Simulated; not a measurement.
# Sn4Cu4La2, a composed functional: a self-consistent calculation at fixed positions

Program: an electronic-structure code (development build), plane waves with its own PAW datasets. The cell is a slab in vacuum. It was generated, and needn't be a real material.

## Input

Lengths are in Å, energies in eV and positions fractional. Keys for the starting density, mixing and convergence are left out.

```yaml
crystal:
  lattice:
    - [4.468706, 0.0, 0.0]
    - [-0.007597, -10.271834, 0.0]
    - [0.0, 0.0, 19.61696131]
  atoms:
    - { symbol: Sn, position: [0.049122, 0.859438, 0.56502914] }
    - { symbol: Sn, position: [0.498935, 0.146025, 0.46050553] }
    - { symbol: Cu, position: [0.992807, 0.616271, 0.55844382] }
    - { symbol: Cu, position: [0.586676, 0.388084, 0.46326592] }
    - { symbol: La, position: [0.024331, 0.231804, 0.5667015] }
    - { symbol: La, position: [0.5031, 0.754478, 0.46247541] }
    - { symbol: Sn, position: [0.991732, 0.47972, 0.43329851] }
    - { symbol: Sn, position: [0.570195, 0.486496, 0.56666053] }
    - { symbol: Cu, position: [0.01293, 0.02752, 0.46859597] }
    - { symbol: Cu, position: [0.538697, 0.989128, 0.55759689] }
kpoints:
  mp_grid: { grid: [4, 2, 1], shift: [0.0, 0.0, 0.0] }
magnetization:
  spin_polarized: false
scf:
  occupations: { method: fermi_dirac }
  lower_state_search: "off"
hamiltonian:
  pseudopotentials: { kind: paw }
  xc: { exchange: { rpw86: 0.22, slater: 0.78 }, correlation: pbesol }
efield:
  axis: 3
  dipole_correction: true
basis:
  ecutwfc: 420
```

## Result

- Free energy: -61950.3815 eV per cell, -6195.0382 eV per atom (its zero depends on the PAW datasets)
- Energy extrapolated to zero smearing: -61950.2638 eV per cell
- Valence electrons: 154
- k-points at the start of the run: 6
- Spin: not polarised

Electrons near each atom are the smooth valence density's integral over a sphere (radii in Å: Sn 1.40, Cu 1.40, La 1.40). The spheres may overlap, only waves up to 11 Å⁻¹ are summed, and the values aren't ionic charges.

| Atom | Electrons |
|---|---|
| Sn 1 | 12.45 |
| Sn 2 | 12.49 |
| Cu 3 | 18.62 |
| Cu 4 | 19.12 |
| La 5 | 8.17 |
| La 6 | 8.17 |
| Sn 7 | 12.45 |
| Sn 8 | 12.48 |
| Cu 9 | 18.59 |
| Cu 10 | 18.56 |

Long-wave Fourier components of the smooth valence density, as its integral over the cell times exp(-iG·r), in electrons:

| h k l | d, Å | Re | Im |
|---|---|---|---|
| 0 0 1 | 19.617 | -144 | 9.38 |
| 0 1 0 | 10.272 | 0.24 | -4.56 |
| 0 0 2 | 9.809 | 115 | -15.5 |
| 0 1 1 | 9.100 | -10.4 | 7.70 |
| 0 1 -1 | 9.100 | 7.84 | 1.85 |
| 0 1 2 | 7.094 | 21.2 | -10.4 |
| 0 1 -2 | 7.094 | -13.1 | -0.44 |
| 0 0 3 | 6.539 | -75.1 | 16.3 |
| 0 1 3 | 5.516 | -30.5 | 11.9 |
| 0 1 -3 | 5.516 | 15.8 | 0.84 |
| 0 2 0 | 5.136 | 40.5 | 0.03 |
| 0 2 1 | 4.968 | -35.9 | 1.84 |
| 0 2 -1 | 4.968 | -39.8 | -1.46 |
| 0 0 4 | 4.904 | 33.0 | -11.5 |

This state isn't known to be the ground state.
